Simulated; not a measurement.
# Ta4C4, PBE: a self-consistent calculation at fixed positions

Program: an electronic-structure code (development build), plane waves with its own PAW datasets. The cell is strained, with displaced atoms. It was generated, and needn't be a real material.

## Input

Lengths are in Å, energies in eV and positions fractional. Keys for the starting density, mixing and convergence are left out.

```yaml
crystal:
  lattice:
    - [-2.216489, 4.38264, 2.295612]
    - [2.170824, -2.141336, 4.445591]
    - [2.192977, 2.176349, 0.00643]
  atoms:
    - { symbol: Ta, position: [0.010332, 0.009075, 0.005421] }
    - { symbol: Ta, position: [0.012034, 0.486556, 0.511799] }
    - { symbol: Ta, position: [0.493979, 0.735762, 0.80616] }
    - { symbol: Ta, position: [0.510941, 0.278764, 0.287939] }
    - { symbol: C, position: [0.278755, 0.405653, 0.801412] }
    - { symbol: C, position: [0.241598, 0.855443, 0.372459] }
    - { symbol: C, position: [0.751522, 0.127346, 0.655593] }
    - { symbol: C, position: [0.742031, 0.612329, 0.109145] }
kpoints:
  mp_grid: { grid: [4, 4, 6], shift: [0.0, 0.0, 0.5] }
magnetization:
  spin_polarized: false
scf:
  occupations: { method: fermi_dirac }
  lower_state_search: "off"
hamiltonian:
  pseudopotentials: { kind: paw }
  xc: pbe
basis:
  ecutwfc: 420
```

## Result

- Free energy: -40735.0282 eV per cell, -5091.8785 eV per atom (its zero depends on the PAW datasets)
- Energy extrapolated to zero smearing: -40734.9869 eV per cell
- Valence electrons: 68
- k-points at the start of the run: 48
- Spin: not polarised

Electrons near each atom are the smooth valence density's integral over a sphere (radii in Å: Ta 1.40, C 1.06). The spheres may overlap, only waves up to 11 Å⁻¹ are summed, and the values aren't ionic charges.

| Atom | Electrons |
|---|---|
| Ta 1 | 11.59 |
| Ta 2 | 11.86 |
| Ta 3 | 11.98 |
| Ta 4 | 11.99 |
| C 5 | 4.43 |
| C 6 | 4.13 |
| C 7 | 4.10 |
| C 8 | 4.22 |

Long-wave Fourier components of the smooth valence density, as its integral over the cell times exp(-iG·r), in electrons:

| h k l | d, Å | Re | Im |
|---|---|---|---|
| 0 1 0 | 5.334 | -3.72 | -0.78 |
| 1 0 0 | 5.150 | -0.60 | -1.06 |
| 1 -1 0 | 4.005 | 1.27 | 1.48 |
| 1 1 0 | 3.463 | 4.35 | -0.52 |
| 0 0 1 | 2.962 | 0.32 | 1.08 |
| 1 0 1 | 2.956 | -0.32 | 1.41 |
| 0 2 0 | 2.667 | 0.91 | 1.15 |
| 0 1 1 | 2.645 | 1.57 | 3.37 |
| 1 -1 1 | 2.624 | -0.80 | 1.21 |
| 2 0 0 | 2.575 | 13.4 | -1.50 |
| 1 1 1 | 2.548 | 12.5 | -5.53 |
| 0 1 -1 | 2.538 | 13.0 | 4.06 |
| 1 -2 0 | 2.522 | 12.6 | -0.08 |
| 2 -1 0 | 2.462 | -0.44 | 0.68 |

This state isn't known to be the ground state.
